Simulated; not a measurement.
# Co2V4O8, PBE +U: a self-consistent calculation at fixed positions

Program: an electronic-structure code (development build), plane waves with its own PAW datasets. The cell is a known structure type with other elements put in, at an estimated volume. It was generated, and needn't be a real material.

## Input

Lengths are in Å, energies in eV and positions fractional. Keys for the starting density, mixing and convergence are left out.

```yaml
crystal:
  lattice:
    - [0.0, 4.07261977, 4.07261977]
    - [4.07261977, 0.0, 4.07261977]
    - [4.07261977, 4.07261977, 0.0]
  atoms:
    - { symbol: Co, position: [0.125, 0.125, 0.125] }
    - { symbol: Co, position: [0.875, 0.875, 0.875] }
    - { symbol: V, position: [0.5, 0.5, 0.5] }
    - { symbol: V, position: [0.0, 0.5, 0.5] }
    - { symbol: V, position: [0.5, 0.5, 0.0] }
    - { symbol: V, position: [0.5, 0.0, 0.5] }
    - { symbol: O, position: [0.261, 0.261, 0.261] }
    - { symbol: O, position: [0.283, 0.739, 0.739] }
    - { symbol: O, position: [0.261, 0.261, 0.717] }
    - { symbol: O, position: [0.739, 0.283, 0.739] }
    - { symbol: O, position: [0.717, 0.261, 0.261] }
    - { symbol: O, position: [0.739, 0.739, 0.739] }
    - { symbol: O, position: [0.261, 0.717, 0.261] }
    - { symbol: O, position: [0.739, 0.739, 0.283] }
kpoints:
  mp_grid: { grid: [4, 4, 4], shift: [0.0, 0.0, 0.0] }
magnetization:
  spin_polarized: true
scf:
  occupations: { method: fermi_dirac }
hamiltonian:
  pseudopotentials: { kind: paw }
  xc: pbe
  hubbard:
    projectors: all-electron-ortho-atomic
    sites:
      - { species: Co, l: d, u_eff: 1.65 }
      - { species: V, l: d, u_eff: 5.43 }
basis:
  ecutwfc: 420
```

## Result

- Free energy: -26431.3770 eV per cell, -1887.9555 eV per atom (its zero depends on the PAW datasets)
- Energy extrapolated to zero smearing: -26431.3769 eV per cell
- Valence electrons: 134
- k-points at the start of the run: 36 (the crystal's symmetry wasn't imposed)
- Spin: collinear
- Total spin moment of the cell: about 2.0 μB

Electrons near each atom are the smooth valence density's integral over a sphere (radii in Å: Co 1.39, V 1.40, O 0.95). The spheres may overlap, only waves up to 11 Å⁻¹ are summed, and the values aren't ionic charges. The spin moments are the program's own, from other spheres that don't overlap.

| Atom | Electrons | Spin moment, μB |
|---|---|---|
| Co 1 | 17.09 | -2.30 |
| Co 2 | 17.09 | -2.30 |
| V 3 | 13.38 | 1.48 |
| V 4 | 13.38 | 1.48 |
| V 5 | 13.38 | 1.48 |
| V 6 | 13.38 | 1.48 |
| O 7 | 5.89 | -0.06 |
| O 8 | 5.89 | -0.06 |
| O 9 | 5.89 | -0.06 |
| O 10 | 5.89 | -0.06 |
| O 11 | 5.89 | -0.06 |
| O 12 | 5.89 | -0.06 |
| O 13 | 5.89 | -0.06 |
| O 14 | 5.89 | -0.06 |

Long-wave Fourier components of the smooth valence density, as its integral over the cell times exp(-iG·r), in electrons:

| h k l | d, Å | Re | Im |
|---|---|---|---|
| 0 0 1 | 4.703 | -4.61 | 0.00 |
| 0 1 0 | 4.703 | -4.61 | 0.00 |
| 1 0 0 | 4.703 | -4.61 | 0.00 |
| 1 1 1 | 4.703 | 4.61 | 0.00 |
| 0 1 -1 | 2.880 | 25.2 | 0.00 |
| 1 0 -1 | 2.880 | 25.2 | 0.00 |
| 1 1 2 | 2.880 | -25.2 | 0.00 |
| 1 2 1 | 2.880 | -25.2 | 0.00 |
| 1 -1 0 | 2.880 | 25.2 | 0.00 |
| 2 1 1 | 2.880 | -25.2 | 0.00 |
| 0 1 2 | 2.456 | -28.8 | 0.00 |
| 0 2 1 | 2.456 | -28.8 | 0.00 |
| 1 0 2 | 2.456 | -28.8 | 0.00 |
| 1 1 -1 | 2.456 | 28.8 | 0.00 |

This state isn't known to be the ground state.
